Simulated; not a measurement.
# O2FeLi, RPBE with spin-orbit coupling: a self-consistent calculation at fixed positions

Program: an electronic-structure code (development build), plane waves with its own PAW datasets. The cell is a known structure type with other elements put in, at an estimated volume. It was generated, and needn't be a real material.

## Input

Lengths are in Å, energies in eV and positions fractional. Keys for the starting density, mixing and convergence are left out.

```yaml
crystal:
  lattice:
    - [2.763804, 0.0, 0.0]
    - [-1.381902, 2.393525, 0.0]
    - [-1.381902, 0.797842, 4.577702]
  atoms:
    - { symbol: O, position: [0.2417, 0.7583, 0.7251] }
    - { symbol: O, position: [0.7583, 0.2417, 0.2749] }
    - { symbol: Fe, position: [0.5, 0.5, 0.5], spin: 4, spin_axis: [-0.28506, 0.16458, 0.94428] }
    - { symbol: Li, position: [0.0, 0.0, 0.0] }
kpoints:
  mp_grid: { grid: [7, 7, 4], shift: [0.5, 0.5, 0.5] }
magnetization:
  noncollinear: true
  spin_orbit: true
scf:
  occupations: { method: cold, width: 0.0866 }
hamiltonian:
  pseudopotentials: { kind: paw_fr }
  xc: rpbe
basis:
  ecutwfc: 420
```

## Result

- Free energy: -5830.1326 eV per cell, -1457.5331 eV per atom (its zero depends on the PAW datasets)
- Energy extrapolated to zero smearing: -5830.1338 eV per cell
- Valence electrons: 31
- k-points at the start of the run: 98
- Spin: spinor wavefunctions
- Total spin moment of the cell: about (0.0, 0.0, 1.0) μB

Electrons near each atom are the smooth valence density's integral over a sphere (radii in Å: O 0.95, Fe 1.40, Li 1.40). The spheres may overlap, only waves up to 11 Å⁻¹ are summed, and the values aren't ionic charges. The spin moments are the program's own, under a smooth weight round each atom that overlaps its neighbours', so an atom can show some of a neighbour's spin and they needn't add up to the total.

| Atom | Electrons | Spin moment (x, y, z), μB |
|---|---|---|
| O 1 | 5.82 | 0.00, 0.00, 0.17 |
| O 2 | 5.82 | 0.00, 0.00, 0.17 |
| Fe 3 | 17.33 | -0.02, 0.01, 0.91 |
| Li 4 | 3.83 | 0.00, 0.00, 0.01 |

Long-wave Fourier components of the smooth valence density, as its integral over the cell times exp(-iG·r), in electrons:

| h k l | d, Å | Re | Im |
|---|---|---|---|
| 0 0 1 | 4.578 | -12.9 | 0.00 |
| 0 1 0 | 2.358 | -7.68 | 0.00 |
| 1 0 0 | 2.358 | -7.68 | 0.00 |
| 1 -1 -1 | 2.358 | -7.68 | 0.00 |
| 0 0 2 | 2.289 | 4.31 | 0.00 |
| 0 1 1 | 2.260 | 3.97 | 0.00 |
| 1 0 -1 | 2.260 | 3.97 | 0.00 |
| 1 -1 0 | 2.260 | 3.96 | 0.00 |
| 0 1 -1 | 1.964 | 15.5 | 0.00 |
| 1 0 1 | 1.964 | 15.5 | 0.00 |
| 1 -1 -2 | 1.964 | 15.5 | 0.00 |
| 0 1 2 | 1.804 | -4.88 | 0.00 |
| 1 0 -2 | 1.804 | -4.88 | 0.00 |
| 1 -1 1 | 1.804 | -4.87 | 0.00 |

This state isn't known to be the ground state.
